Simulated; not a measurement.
# S4CuZn2Ta, a composed functional +U: a self-consistent calculation at fixed positions

Program: an electronic-structure code (development build), plane waves with its own PAW datasets. The cell is a crystal's, with a point defect. It was generated, and needn't be a real material.

## Input

Lengths are in Å, energies in eV and positions fractional. Keys for the starting density, mixing and convergence are left out.

```yaml
crystal:
  lattice:
    - [-3.487296, 3.619037, 3.610568]
    - [3.54249, -3.575879, 3.622603]
    - [3.444592, 3.533175, -3.56741]
  atoms:
    - { symbol: S, position: [0.371287, 0.38305, 0.373595] }
    - { symbol: S, position: [0.638364, 0.996052, 0.992274] }
    - { symbol: S, position: [0.992577, 0.989441, 0.603495] }
    - { symbol: S, position: [0.973336, 0.634542, 0.989096] }
    - { symbol: Cu, position: [0.002078, 0.49691, 0.515711] }
    - { symbol: Zn, position: [0.496609, 0.976114, 0.493059] }
    - { symbol: Zn, position: [0.511407, 0.525568, 0.993406] }
    - { symbol: Ta, position: [0.003248, 0.995255, 0.976974] }
kpoints:
  mp_grid: { grid: [4, 4, 4], shift: [0.0, 0.0, 0.5] }
magnetization:
  spin_polarized: false
scf:
  occupations: { method: fermi_dirac }
  lower_state_search: "off"
hamiltonian:
  pseudopotentials: { kind: paw }
  xc: { exchange: { slater: 0.64, rpbe: 0.36 }, correlation: pbesol }
  hubbard:
    projectors: all-electron-ortho-atomic
    sites: [{ species: Ta, l: d, u_eff: 4.36 }]
total_charge: -1
basis:
  ecutwfc: 420
```

## Result

- Free energy: -26307.0844 eV per cell, -3288.3856 eV per atom (its zero depends on the PAW datasets)
- Energy extrapolated to zero smearing: -26307.0128 eV per cell
- Valence electrons: 81
- k-points at the start of the run: 32
- Spin: not polarised

Electrons near each atom are the smooth valence density's integral over a sphere (radii in Å: S 1.32, Cu 1.40, Zn 1.40, Ta 1.40). The spheres may overlap, only waves up to 11 Å⁻¹ are summed, and the values aren't ionic charges.

| Atom | Electrons |
|---|---|
| S 1 | 5.25 |
| S 2 | 5.33 |
| S 3 | 5.36 |
| S 4 | 5.41 |
| Cu 5 | 17.96 |
| Zn 6 | 10.89 |
| Zn 7 | 10.92 |
| Ta 8 | 11.57 |

Eigenvalues of the Hubbard occupation matrices (for one spin):

- Ta 8 5d: 0.28 0.39 0.39 0.41 0.43

Long-wave Fourier components of the smooth valence density, as its integral over the cell times exp(-iG·r), in electrons:

| h k l | d, Å | Re | Im |
|---|---|---|---|
| 1 0 0 | 5.116 | 9.16 | 1.24 |
| 0 1 0 | 5.064 | -4.53 | 3.92 |
| 0 1 -1 | 5.054 | 9.11 | 2.10 |
| 1 -1 0 | 5.028 | -3.36 | 2.26 |
| 1 0 -1 | 4.986 | -4.45 | -0.94 |
| 0 0 1 | 4.967 | -5.05 | 3.10 |
| 1 1 -1 | 3.616 | 31.8 | -0.40 |
| 1 -1 1 | 3.576 | 32.8 | -1.78 |
| 1 -1 -1 | 3.493 | 32.0 | -1.33 |
| 1 1 0 | 2.951 | -9.23 | 3.09 |
| 0 2 -1 | 2.939 | -10.0 | -13.4 |
| 2 0 -1 | 2.932 | -9.94 | -9.08 |
| 2 -1 0 | 2.929 | -8.60 | -7.49 |
| 1 -2 1 | 2.921 | -9.71 | 4.55 |

This state isn't known to be the ground state.
